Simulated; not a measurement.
# H2, HSE06: a self-consistent calculation at fixed positions

Program: an electronic-structure code (development build), plane waves with its own PAW datasets. The system is an isolated atom, molecule or cluster in a periodic box.

## Input

Lengths are in Å, energies in eV and positions fractional. Keys for the starting density, mixing and convergence are left out.

```yaml
crystal:
  lattice:
    - [8.334547, 0.0, 0.0]
    - [0.0, 8.334547, 0.0]
    - [0.0, 0.0, 8.334547]
  atoms:
    - { symbol: H, position: [0.5, 0.5, 0.469416525], spin: 1.0 }
    - { symbol: H, position: [0.5, 0.5, 0.530583475], spin: 1.0 }
kpoints:
  mp_grid: { grid: [1, 1, 1], shift: [0, 0, 0] }
magnetization:
  spin_polarized: true
scf:
  occupations: { method: gaussian, width: 0.148 }
hamiltonian:
  pseudopotentials: { kind: paw }
  xc: hse06
basis:
  ecutwfc: 420
```

## Result

- Free energy: -30.0415 eV per cell, -15.0207 eV per atom (its zero depends on the PAW datasets)
- Valence electrons: 2
- k-points at the start of the run: 1
- Spin: collinear, with every site's spin moment under 0.01 μB

Electrons near each atom are the smooth valence density's integral over a sphere (radii in Å: H 0.66). The spheres may overlap, only waves up to 11 Å⁻¹ are summed, and the values aren't ionic charges.

| Atom | Electrons |
|---|---|
| H 1 | 1.06 |
| H 2 | 1.06 |

Long-wave Fourier components of the smooth valence density, as its integral over the cell times exp(-iG·r), in electrons:

| h k l | d, Å | Re | Im |
|---|---|---|---|
| 0 0 1 | 8.335 | -1.88 | 0.00 |
| 0 1 0 | 8.335 | -1.90 | 0.00 |
| 1 0 0 | 8.335 | -1.90 | 0.00 |
| 0 1 1 | 5.893 | 1.79 | 0.00 |
| 0 1 -1 | 5.893 | 1.79 | 0.00 |
| 1 0 1 | 5.893 | 1.79 | 0.00 |
| 1 0 -1 | 5.893 | 1.79 | 0.00 |
| 1 1 0 | 5.893 | 1.81 | 0.00 |
| 1 -1 0 | 5.893 | 1.81 | 0.00 |
| 1 1 1 | 4.812 | -1.71 | 0.00 |
| 1 1 -1 | 4.812 | -1.71 | 0.00 |
| 1 -1 1 | 4.812 | -1.71 | 0.00 |
| 1 -1 -1 | 4.812 | -1.71 | 0.00 |
| 0 0 2 | 4.167 | 1.59 | 0.00 |

This state isn't known to be the ground state.
